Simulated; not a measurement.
# Sc4Ce4Si4, a composed functional: a self-consistent calculation at fixed positions

Program: an electronic-structure code (development build), plane waves with its own PAW datasets. The cell is disordered. It was generated, and needn't be a real material.

## Input

Lengths are in Å, energies in eV and positions fractional. Keys for the starting density, mixing and convergence are left out.

```yaml
crystal:
  lattice:
    - [5.937578, -0.430246, -0.334777]
    - [-0.165694, 7.623841, 1.579605]
    - [0.49879, -0.515424, 6.639403]
  atoms:
    - { symbol: Sc, position: [0.088954, 0.864898, 0.214077] }
    - { symbol: Sc, position: [0.733891, 0.979652, 0.9309] }
    - { symbol: Sc, position: [0.558759, 0.616732, 0.164226] }
    - { symbol: Sc, position: [0.056518, 0.151626, 0.53242] }
    - { symbol: Ce, position: [0.700435, 0.474259, 0.760626] }
    - { symbol: Ce, position: [0.642588, 0.870663, 0.49313] }
    - { symbol: Ce, position: [0.449614, 0.203057, 0.191341] }
    - { symbol: Ce, position: [0.210326, 0.696833, 0.814477] }
    - { symbol: Si, position: [0.099867, 0.42631, 0.14012] }
    - { symbol: Si, position: [0.805083, 0.39341, 0.371663] }
    - { symbol: Si, position: [0.20387, 0.574952, 0.423628] }
    - { symbol: Si, position: [0.250822, 0.308366, 0.819484] }
kpoints:
  mp_grid: { grid: [3, 3, 3], shift: [0.0, 0.5, 0.0] }
magnetization:
  spin_polarized: false
scf:
  occupations: { method: fermi_dirac, width: 0.06 }
  lower_state_search: "off"
hamiltonian:
  pseudopotentials: { kind: paw }
  xc: { exchange: rpbe, correlation: lyp }
basis:
  ecutwfc: 420
```

## Result

- Free energy: -37437.6878 eV per cell, -3119.8073 eV per atom (its zero depends on the PAW datasets)
- Energy extrapolated to zero smearing: -37437.4911 eV per cell
- Valence electrons: 108
- k-points at the start of the run: 14
- Spin: not polarised

Electrons near each atom are the smooth valence density's integral over a sphere (radii in Å: Sc 1.40, Ce 1.40, Si 1.40). The spheres may overlap, only waves up to 11 Å⁻¹ are summed, and the values aren't ionic charges.

| Atom | Electrons |
|---|---|
| Sc 1 | 9.55 |
| Sc 2 | 9.47 |
| Sc 3 | 9.68 |
| Sc 4 | 9.58 |
| Ce 5 | 9.44 |
| Ce 6 | 9.46 |
| Ce 7 | 9.55 |
| Ce 8 | 9.48 |
| Si 9 | 3.58 |
| Si 10 | 3.58 |
| Si 11 | 3.37 |
| Si 12 | 3.30 |

Long-wave Fourier components of the smooth valence density, as its integral over the cell times exp(-iG·r), in electrons:

| h k l | d, Å | Re | Im |
|---|---|---|---|
| 0 1 0 | 7.683 | 1.53 | 7.73 |
| 0 0 1 | 6.621 | 3.02 | -5.83 |
| 1 0 0 | 5.926 | -3.81 | 3.82 |
| 0 1 1 | 5.366 | -4.27 | -0.38 |
| 1 -1 0 | 4.956 | 8.74 | 4.36 |
| 0 1 -1 | 4.726 | -4.18 | 9.71 |
| 1 0 1 | 4.501 | -13.4 | 5.22 |
| 1 1 0 | 4.467 | 6.58 | 0.61 |
| 1 0 -1 | 4.336 | -2.80 | -4.49 |
| 1 -1 -1 | 4.069 | 5.73 | 1.08 |
| 1 1 1 | 3.893 | 5.72 | 14.1 |
| 1 -1 1 | 3.874 | -11.1 | -12.7 |
| 0 2 0 | 3.841 | 1.08 | -1.18 |
| 1 1 -1 | 3.539 | 3.17 | 12.7 |

This state isn't known to be the ground state.
